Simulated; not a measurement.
# O4Os, r2SCAN0: a self-consistent calculation at fixed positions

Program: an electronic-structure code (development build), plane waves with its own PAW datasets. The cell matches entry 2311032 of the Crystallography Open Database, at 1.002 times its volume per atom.

## Input

Lengths are in Å, energies in eV and positions fractional. Keys for the starting density, mixing and convergence are left out.

```yaml
crystal:
  lattice:
    - [4.33311489, 2.26162579, 0.0]
    - [4.33311489, -2.26162579, 0.0]
    - [2.22426893, 0.0, -4.20090985]
  atoms:
    - { symbol: O, position: [0.34, 0.92, 0.07] }
    - { symbol: O, position: [0.08, 0.66, 0.93] }
    - { symbol: O, position: [0.9, 0.32, 0.69] }
    - { symbol: O, position: [0.68, 0.1, 0.31] }
    - { symbol: Os, position: [0.0, 0.0, 0.0], spin: 2.0 }
kpoints:
  mp_grid: { grid: [3, 3, 3], shift: [0, 0, 0] }
magnetization:
  spin_polarized: true
scf:
  occupations: { method: gaussian, width: 0.0849 }
hamiltonian:
  pseudopotentials: { kind: paw }
  xc: r2scan0
basis:
  ecutwfc: 500
```

## Result

The hybrid ran on the mesh above. Its free energy and density were then corrected to a 5×5×4 mesh, by adding the change that an r2SCAN run showed between the two meshes.

- Free energy: -13659.3029 eV per cell, -2731.8606 eV per atom (its zero depends on the PAW datasets)
- Valence electrons: 40
- k-points at the start of the run: 10
- Spin: collinear, with every site's spin moment under 0.01 μB

Electrons near each atom are the smooth valence density's integral over a sphere (radii in Å: O 0.95, Os 1.40). The spheres may overlap, only waves up to 11 Å⁻¹ are summed, and the values aren't ionic charges.

| Atom | Electrons |
|---|---|
| O 1 | 5.90 |
| O 2 | 5.90 |
| O 3 | 5.88 |
| O 4 | 5.88 |
| Os 5 | 18.16 |

Long-wave Fourier components of the smooth valence density, as the integral over the cell of the density times exp(-iG·r), in electrons:

| h k l | d, Å | Re | Im |
|---|---|---|---|
| 0 0 1 | 4.201 | 16.7 | 0.00 |
| 0 1 0 | 3.895 | 14.3 | -0.85 |
| 1 0 0 | 3.895 | 14.3 | 0.85 |
| 1 1 1 | 3.873 | 14.3 | 0.00 |
| 1 1 0 | 3.829 | 11.8 | 0.00 |
| 0 1 1 | 3.270 | 10.8 | 0.00 |
| 1 0 1 | 3.270 | 10.8 | 0.00 |
| 0 1 -1 | 2.568 | 7.47 | 13.9 |
| 1 0 -1 | 2.568 | 7.47 | -13.9 |
| 1 2 1 | 2.413 | 6.86 | -14.3 |
| 2 1 1 | 2.413 | 6.86 | 14.3 |
| 1 1 2 | 2.367 | -5.08 | 0.00 |
| 1 1 -1 | 2.337 | 2.11 | 0.00 |
| 1 -1 0 | 2.262 | -5.89 | 0.00 |

This state isn't known to be the ground state.
